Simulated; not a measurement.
# Eu2Cu2S2O2, PBE: a self-consistent calculation at fixed positions

Program: an electronic-structure code (development build), plane waves with its own PAW datasets. The cell is a known structure type with other elements put in, at an estimated volume. It was generated, and needn't be a real material.

## Input

Lengths are in Å, energies in eV and positions fractional. Keys for the starting density, mixing and convergence are left out.

```yaml
crystal:
  lattice:
    - [4.10044596, 0.0, 0.0]
    - [0.0, 4.10044596, 0.0]
    - [0.0, 0.0, 8.89924273]
  atoms:
    - { symbol: Eu, position: [0.25, 0.25, 0.66362] }
    - { symbol: Eu, position: [0.75, 0.75, 0.33638] }
    - { symbol: Cu, position: [0.75, 0.25, 0.0] }
    - { symbol: Cu, position: [0.25, 0.75, 0.0] }
    - { symbol: S, position: [0.25, 0.25, 0.1784] }
    - { symbol: S, position: [0.75, 0.75, 0.8216] }
    - { symbol: O, position: [0.75, 0.25, 0.5] }
    - { symbol: O, position: [0.25, 0.75, 0.5] }
kpoints:
  mp_grid: { grid: [5, 5, 2], shift: [0.0, 0.0, 0.5] }
magnetization:
  spin_polarized: false
scf:
  occupations: { method: fermi_dirac }
hamiltonian:
  pseudopotentials: { kind: paw }
  xc: pbe
basis:
  ecutwfc: 420
```

## Result

- Free energy: -33716.7371 eV per cell, -4214.5921 eV per atom (its zero depends on the PAW datasets)
- Energy extrapolated to zero smearing: -33715.8874 eV per cell
- Valence electrons: 96
- k-points at the start of the run: 6
- Spin: not polarised

Electrons near each atom are the smooth valence density's integral over a sphere (radii in Å: Eu 1.40, Cu 1.40, S 1.32, O 0.95). The spheres may overlap, only waves up to 11 Å⁻¹ are summed, and the values aren't ionic charges.

| Atom | Electrons |
|---|---|
| Eu 1 | 14.58 |
| Eu 2 | 14.58 |
| Cu 3 | 18.23 |
| Cu 4 | 18.23 |
| S 5 | 5.26 |
| S 6 | 5.26 |
| O 7 | 5.54 |
| O 8 | 5.54 |

Long-wave Fourier components of the smooth valence density, as its integral over the cell times exp(-iG·r), in electrons:

| h k l | d, Å | Re | Im |
|---|---|---|---|
| 0 0 1 | 8.899 | 13.5 | 0.00 |
| 0 0 2 | 4.450 | 27.3 | 0.00 |
| 0 1 1 | 3.724 | 12.9 | 0.00 |
| 0 1 -1 | 3.724 | -12.9 | 0.00 |
| 1 0 1 | 3.724 | 12.9 | 0.00 |
| 1 0 -1 | 3.724 | -12.9 | 0.00 |
| 0 1 2 | 3.015 | -21.1 | 0.00 |
| 0 1 -2 | 3.015 | 21.1 | 0.00 |
| 1 0 2 | 3.015 | -21.1 | 0.00 |
| 1 0 -2 | 3.015 | 21.1 | 0.00 |
| 0 0 3 | 2.966 | 34.0 | 0.00 |
| 1 1 0 | 2.900 | 14.0 | 0.00 |
| 1 -1 0 | 2.900 | -14.0 | 0.00 |
| 1 1 1 | 2.757 | 26.7 | 0.00 |

This state isn't known to be the ground state.
